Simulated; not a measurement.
# Br4Be2, a composed functional: a self-consistent calculation at fixed positions

Program: an electronic-structure code (development build), plane waves with its own PAW datasets. The cell is a known structure type with other elements put in, at an estimated volume. It was generated, and needn't be a real material.

## Input

Lengths are in Å, energies in eV and positions fractional. Keys for the starting density, mixing and convergence are left out.

```yaml
crystal:
  lattice:
    - [0.0, 0.0, 5.598379]
    - [5.6605, 0.0, 0.0]
    - [2.83025, 5.251894, -2.79919]
  atoms:
    - { symbol: Br, position: [0.11171, 0.09529, 0.22342] }
    - { symbol: Br, position: [0.88829, 0.90471, 0.77658] }
    - { symbol: Br, position: [0.38829, 0.31871, 0.77658] }
    - { symbol: Br, position: [0.61171, 0.68129, 0.22342] }
    - { symbol: Be, position: [0.25, 0.0, 0.0] }
    - { symbol: Be, position: [0.75, 0.0, 0.0] }
kpoints:
  mp_grid: { grid: [4, 4, 4], shift: [0.0, 0.0, 0.0] }
magnetization:
  spin_polarized: false
scf:
  occupations: { method: fermi_dirac, width: 0.1038 }
  lower_state_search: "off"
hamiltonian:
  pseudopotentials: { kind: paw }
  xc: { exchange: r2scan, correlation: pbe }
total_charge: -1
basis:
  ecutwfc: 500
```

## Result

- Free energy: -11356.6022 eV per cell, -1892.7670 eV per atom (its zero depends on the PAW datasets)
- Energy extrapolated to zero smearing: -11356.5371 eV per cell
- Valence electrons: 33
- k-points at the start of the run: 18
- Spin: not polarised

Electrons near each atom are the smooth valence density's integral over a sphere (radii in Å: Br 1.40, Be 1.31). The spheres may overlap, only waves up to 11 Å⁻¹ are summed, and the values aren't ionic charges.

| Atom | Electrons |
|---|---|
| Br 1 | 6.28 |
| Br 2 | 6.28 |
| Br 3 | 6.28 |
| Br 4 | 6.28 |
| Be 5 | 2.35 |
| Be 6 | 2.35 |

Long-wave Fourier components of the smooth valence density, as its integral over the cell times exp(-iG·r), in electrons:

| h k l | d, Å | Re | Im |
|---|---|---|---|
| 0 0 1 | 5.252 | 5.99 | 0.00 |
| 0 1 0 | 4.983 | 6.48 | 0.00 |
| 0 1 1 | 4.983 | 6.48 | 0.00 |
| 1 1 1 | 3.172 | -11.9 | 0.00 |
| 1 1 -1 | 3.172 | 11.9 | 0.00 |
| 1 -1 0 | 3.172 | 11.9 | 0.00 |
| 1 -1 -2 | 3.172 | -11.9 | 0.00 |
| 0 1 2 | 2.978 | -0.64 | 0.00 |
| 0 1 -1 | 2.978 | -0.64 | 0.00 |
| 0 2 1 | 2.830 | -7.77 | 0.00 |
| 2 0 -1 | 2.799 | 9.36 | 0.00 |
| 0 0 2 | 2.626 | -7.37 | 0.00 |
| 0 2 0 | 2.491 | -0.62 | 0.00 |
| 0 2 2 | 2.491 | -0.62 | 0.00 |

This state isn't known to be the ground state.
